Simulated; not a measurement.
# C4Eu2, r2SCAN: a self-consistent calculation at fixed positions

Program: an electronic-structure code (development build), plane waves with its own PAW datasets. The cell is a known structure type with other elements put in, at an estimated volume. It was generated, and needn't be a real material.

## Input

Lengths are in Å, energies in eV and positions fractional. Keys for the starting density, mixing and convergence are left out.

```yaml
crystal:
  lattice:
    - [1.9405335, 5.82160051, -3.27432012]
    - [3.881067, 0.0, 0.0]
    - [-1.9405335, 1.9405335, 3.27432012]
  atoms:
    - { symbol: C, position: [0.302, 0.396, 0.094] }
    - { symbol: C, position: [0.802, 0.396, 0.594] }
    - { symbol: C, position: [0.198, 0.604, 0.406] }
    - { symbol: C, position: [0.698, 0.604, 0.906] }
    - { symbol: Eu, position: [0.0, 0.0, 0.0], spin: 7.0 }
    - { symbol: Eu, position: [0.5, 0.0, 0.5], spin: -7.0 }
kpoints:
  mp_grid: { grid: [3, 5, 5], shift: [0.5, 0.5, 0.5] }
magnetization:
  spin_polarized: true
scf:
  occupations: { method: fermi_dirac }
hamiltonian:
  pseudopotentials: { kind: paw }
  xc: r2scan
basis:
  ecutwfc: 500
```

## Result

- Free energy: -18567.7916 eV per cell, -3094.6319 eV per atom (its zero depends on the PAW datasets)
- Energy extrapolated to zero smearing: -18567.7008 eV per cell
- Valence electrons: 50
- k-points at the start of the run: 38
- Spin: collinear
- Total spin moment of the cell: about 0.0 μB

Electrons near each atom are the smooth valence density's integral over a sphere (radii in Å: C 1.06, Eu 1.40). The spheres may overlap, only waves up to 11 Å⁻¹ are summed, and the values aren't ionic charges. The spin moments are the program's own, from other spheres that don't overlap.

| Atom | Electrons | Spin moment, μB |
|---|---|---|
| C 1 | 4.03 | 0.02 |
| C 2 | 4.03 | -0.02 |
| C 3 | 4.03 | -0.02 |
| C 4 | 4.03 | 0.02 |
| Eu 5 | 14.74 | 6.49 |
| Eu 6 | 14.74 | -6.49 |

Long-wave Fourier components of the smooth valence density, as its integral over the cell times exp(-iG·r), in electrons:

| h k l | d, Å | Re | Im |
|---|---|---|---|
| 2 0 0 | 3.339 | 12.9 | 0.00 |
| 1 0 1 | 3.339 | 12.8 | 0.00 |
| 0 1 0 | 3.339 | 12.8 | 0.00 |
| 1 1 -1 | 3.339 | 12.9 | 0.00 |
| 1 0 -1 | 3.274 | 23.1 | 0.00 |
| 1 -1 1 | 2.744 | 26.6 | 0.00 |
| 2 1 0 | 2.744 | 26.6 | 0.00 |
| 2 -1 0 | 2.103 | 14.2 | 0.00 |
| 3 1 -1 | 2.103 | 14.2 | 0.00 |
| 0 1 -2 | 2.103 | 14.2 | 0.00 |
| 1 1 1 | 2.103 | 14.2 | 0.00 |
| 3 0 1 | 1.940 | 15.9 | 0.00 |
| 1 2 -1 | 1.940 | 15.9 | 0.00 |
| 3 0 -1 | 1.903 | 12.4 | 0.00 |

This state isn't known to be the ground state.
